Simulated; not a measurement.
# K2YCl6Zr, PBE: a self-consistent calculation at fixed positions

Program: an electronic-structure code (development build), plane waves with its own PAW datasets. The cell is a known structure type with other elements put in, then strained and with its atoms displaced. It was generated, and needn't be a real material.

## Input

Lengths are in Å, energies in eV and positions fractional. Keys for the starting density, mixing and convergence are left out.

```yaml
crystal:
  lattice:
    - [0.029544, 5.21747, 5.220833]
    - [5.201502, 0.018704, 5.231673]
    - [5.200126, 5.226935, 0.020079]
  atoms:
    - { symbol: K, position: [0.258077, 0.246653, 0.223986] }
    - { symbol: K, position: [0.726057, 0.762176, 0.751898] }
    - { symbol: "Y", position: [0.969856, 0.990147, 0.029034] }
    - { symbol: Cl, position: [0.754355, 0.259198, 0.315353] }
    - { symbol: Cl, position: [0.247345, 0.763878, 0.219142] }
    - { symbol: Cl, position: [0.250522, 0.786171, 0.744015] }
    - { symbol: Cl, position: [0.696622, 0.258295, 0.7296] }
    - { symbol: Cl, position: [0.246103, 0.255571, 0.759084] }
    - { symbol: Cl, position: [0.719136, 0.74481, 0.249691] }
    - { symbol: Zr, position: [0.481094, 0.509139, 0.549171] }
kpoints:
  mp_grid: { grid: [3, 3, 3], shift: [0.5, 0.5, 0.0] }
magnetization:
  spin_polarized: false
scf:
  occupations: { method: gaussian, width: 0.0512 }
  lower_state_search: "off"
hamiltonian:
  pseudopotentials: { kind: paw }
  xc: pbe
basis:
  ecutwfc: 420
```

## Result

- Free energy: -17599.4907 eV per cell, -1759.9491 eV per atom (its zero depends on the PAW datasets)
- Energy extrapolated to zero smearing: -17599.4877 eV per cell
- Valence electrons: 83
- k-points at the start of the run: 14
- Spin: not polarised

Electrons near each atom are the smooth valence density's integral over a sphere (radii in Å: K 1.40, Y 1.40, Cl 1.28, Zr 1.40). The spheres may overlap, only waves up to 11 Å⁻¹ are summed, and the values aren't ionic charges.

| Atom | Electrons |
|---|---|
| K 1 | 7.78 |
| K 2 | 7.78 |
| Y 3 | 9.00 |
| Cl 4 | 6.28 |
| Cl 5 | 6.29 |
| Cl 6 | 6.33 |
| Cl 7 | 6.51 |
| Cl 8 | 6.27 |
| Cl 9 | 6.31 |
| Zr 10 | 10.54 |

Long-wave Fourier components of the smooth valence density, as its integral over the cell times exp(-iG·r), in electrons:

| h k l | d, Å | Re | Im |
|---|---|---|---|
| 1 1 1 | 6.037 | -6.40 | 2.89 |
| 0 1 0 | 6.008 | 0.52 | 0.88 |
| 0 0 1 | 6.006 | -1.26 | 2.01 |
| 1 0 0 | 5.991 | -5.32 | -0.06 |
| 1 1 0 | 5.216 | 14.1 | 0.49 |
| 1 0 1 | 5.213 | 14.6 | -8.49 |
| 0 1 1 | 5.186 | 14.6 | -0.61 |
| 2 1 1 | 3.690 | 17.0 | -6.08 |
| 1 2 1 | 3.689 | 17.0 | 4.74 |
| 1 1 2 | 3.686 | 17.5 | -1.62 |
| 0 1 -1 | 3.684 | 15.9 | 4.45 |
| 1 0 -1 | 3.667 | 15.4 | 2.48 |
| 1 -1 0 | 3.667 | 16.6 | 0.62 |
| 2 2 1 | 3.152 | -1.87 | 2.74 |

This state isn't known to be the ground state.
